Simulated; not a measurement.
# Ti4Pt8, PBEsol with spin-orbit coupling: a self-consistent calculation at fixed positions

Program: an electronic-structure code (development build), plane waves with its own PAW datasets. The cell is a known structure type with other elements put in, then strained and with its atoms displaced. It was generated, and needn't be a real material.

## Input

Lengths are in Å, energies in eV and positions fractional. Keys for the starting density, mixing and convergence are left out.

```yaml
crystal:
  lattice:
    - [2.553686, 4.446416, -0.015916]
    - [-2.64403, 4.498576, -0.023475]
    - [0.012321, -0.037067, 8.483315]
  atoms:
    - { symbol: Ti, position: [0.334612, 0.310786, 0.067784] }
    - { symbol: Ti, position: [0.668039, 0.697057, 0.549039] }
    - { symbol: Ti, position: [0.318753, 0.282426, 0.425987] }
    - { symbol: Ti, position: [0.640791, 0.69437, 0.922673] }
    - { symbol: Pt, position: [0.854002, 0.828156, 0.248059] }
    - { symbol: Pt, position: [0.195257, 0.642182, 0.758652] }
    - { symbol: Pt, position: [0.330404, 0.830556, 0.253116] }
    - { symbol: Pt, position: [0.168264, 0.209924, 0.762405] }
    - { symbol: Pt, position: [0.795879, 0.323359, 0.231023] }
    - { symbol: Pt, position: [0.643492, 0.198725, 0.763389] }
    - { symbol: Pt, position: [0.991125, 0.013741, 0.992763] }
    - { symbol: Pt, position: [0.015231, 0.01281, 0.492933] }
kpoints:
  mp_grid: { grid: [4, 4, 2], shift: [0.5, 0.0, 0.5] }
magnetization:
  noncollinear: true
  spin_orbit: true
scf:
  occupations: { method: cold, width: 0.1236 }
hamiltonian:
  pseudopotentials: { kind: paw_fr }
  xc: pbesol
basis:
  ecutwfc: 420
```

## Result

- Free energy: -109241.1997 eV per cell, -9103.4333 eV per atom (its zero depends on the PAW datasets)
- Energy extrapolated to zero smearing: -109241.1949 eV per cell
- Valence electrons: 192
- k-points at the start of the run: 16
- Spin: spinor wavefunctions, with every site's spin moment under 0.01 μB

Electrons near each atom are the smooth valence density's integral over a sphere (radii in Å: Ti 1.40, Pt 1.40). The spheres may overlap, only waves up to 11 Å⁻¹ are summed, and the values aren't ionic charges.

| Atom | Electrons |
|---|---|
| Ti 1 | 10.71 |
| Ti 2 | 10.60 |
| Ti 3 | 10.73 |
| Ti 4 | 10.66 |
| Pt 5 | 17.35 |
| Pt 6 | 17.44 |
| Pt 7 | 17.38 |
| Pt 8 | 17.43 |
| Pt 9 | 17.34 |
| Pt 10 | 17.45 |
| Pt 11 | 17.37 |
| Pt 12 | 17.18 |

Long-wave Fourier components of the smooth valence density, as its integral over the cell times exp(-iG·r), in electrons:

| h k l | d, Å | Re | Im |
|---|---|---|---|
| 0 0 1 | 8.483 | 4.92 | -1.02 |
| 0 1 0 | 4.533 | 23.2 | -6.54 |
| 1 1 0 | 4.472 | 21.0 | 0.33 |
| 1 0 0 | 4.455 | 17.8 | -3.87 |
| 0 0 2 | 4.242 | -30.5 | 8.10 |
| 0 1 -1 | 4.010 | -15.1 | 4.38 |
| 0 1 1 | 3.987 | 11.2 | -11.2 |
| 1 1 -1 | 3.970 | 15.2 | 8.36 |
| 1 0 -1 | 3.947 | -13.8 | 5.16 |
| 1 1 1 | 3.942 | -6.35 | -1.68 |
| 1 0 1 | 3.941 | 12.2 | -0.87 |
| 0 1 -2 | 3.108 | 12.0 | -2.20 |
| 1 1 -2 | 3.091 | -4.32 | -7.40 |
| 0 1 2 | 3.087 | 10.1 | 5.17 |

A later search on this cell and these settings reached a state 1.4 meV per atom lower, so the state above isn't the ground state.
